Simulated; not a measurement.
# Ni2Cl4, LDA: a self-consistent calculation at fixed positions

Program: an electronic-structure code (development build), plane waves with its own PAW datasets. The cell is a known structure type with other elements put in, at an estimated volume. It was generated, and needn't be a real material.

## Input

Lengths are in Å, energies in eV and positions fractional. Keys for the starting density, mixing and convergence are left out.

```yaml
crystal:
  lattice:
    - [3.55861172, 0.0, 0.0]
    - [-1.77930586, 3.08185307, 0.0]
    - [0.0, -4.10913012, 11.40923313]
  atoms:
    - { symbol: Ni, position: [0.0, 0.0, 0.0], spin: 2, spin_axis: [0.96924, 0.24607, 0.00558] }
    - { symbol: Ni, position: [0.0, 0.0, 0.5], spin: 2, spin_axis: [-0.20019, 0.58969, -0.78242] }
    - { symbol: Cl, position: [0.58673, 0.17347, 0.3801] }
    - { symbol: Cl, position: [0.58673, 0.17347, 0.8801] }
    - { symbol: Cl, position: [0.41327, 0.82653, 0.1199] }
    - { symbol: Cl, position: [0.41327, 0.82653, 0.6199] }
kpoints:
  mp_grid: { grid: [6, 6, 2], shift: [0.0, 0.0, 0.5] }
magnetization:
  noncollinear: true
  spin_orbit: false
scf:
  occupations: { method: cold, width: 0.0124 }
hamiltonian:
  pseudopotentials: { kind: paw }
  xc: lda
basis:
  ecutwfc: 420
```

## Result

- Free energy: -15725.4327 eV per cell, -2620.9054 eV per atom (its zero depends on the PAW datasets)
- Energy extrapolated to zero smearing: -15725.4327 eV per cell
- Valence electrons: 64
- k-points at the start of the run: 21
- Spin: spinor wavefunctions
- Total spin moment of the cell: about (0.0, 0.0, 0.0) μB

Electrons near each atom are the smooth valence density's integral over a sphere (radii in Å: Ni 1.38, Cl 1.28). The spheres may overlap, only waves up to 11 Å⁻¹ are summed, and the values aren't ionic charges. The spin moments are the program's own, under a smooth weight round each atom that overlaps its neighbours', so an atom can show some of a neighbour's spin and they needn't add up to the total.

| Atom | Electrons | Spin moment (x, y, z), μB |
|---|---|---|
| Ni 1 | 17.25 | 1.10, -0.32, 0.74 |
| Ni 2 | 17.25 | -1.10, 0.32, -0.74 |
| Cl 3 | 6.15 | -0.17, 0.05, -0.12 |
| Cl 4 | 6.15 | 0.17, -0.05, 0.12 |
| Cl 5 | 6.15 | 0.17, -0.05, 0.12 |
| Cl 6 | 6.15 | -0.17, 0.05, -0.12 |

Long-wave Fourier components of the smooth valence density, as its integral over the cell times exp(-iG·r), in electrons:

| h k l | d, Å | Re | Im |
|---|---|---|---|
| 0 0 2 | 5.705 | 34.2 | 0.00 |
| 0 1 -2 | 3.033 | 15.1 | 0.00 |
| 1 0 0 | 3.033 | 15.1 | 0.00 |
| 1 -1 0 | 3.033 | 15.1 | 0.00 |
| 0 1 0 | 2.900 | 32.6 | 0.00 |
| 1 0 -2 | 2.900 | 32.6 | 0.00 |
| 1 -1 2 | 2.900 | 32.6 | 0.00 |
| 0 0 4 | 2.852 | 13.7 | 0.00 |
| 1 0 2 | 2.501 | 18.6 | 0.00 |
| 1 -1 -2 | 2.501 | 18.6 | 0.00 |
| 0 1 -4 | 2.501 | 18.6 | 0.00 |
| 0 1 2 | 2.290 | 30.7 | 0.00 |
| 1 0 -4 | 2.290 | 30.7 | 0.00 |
| 1 -1 4 | 2.290 | 30.7 | 0.00 |

This state isn't known to be the ground state.
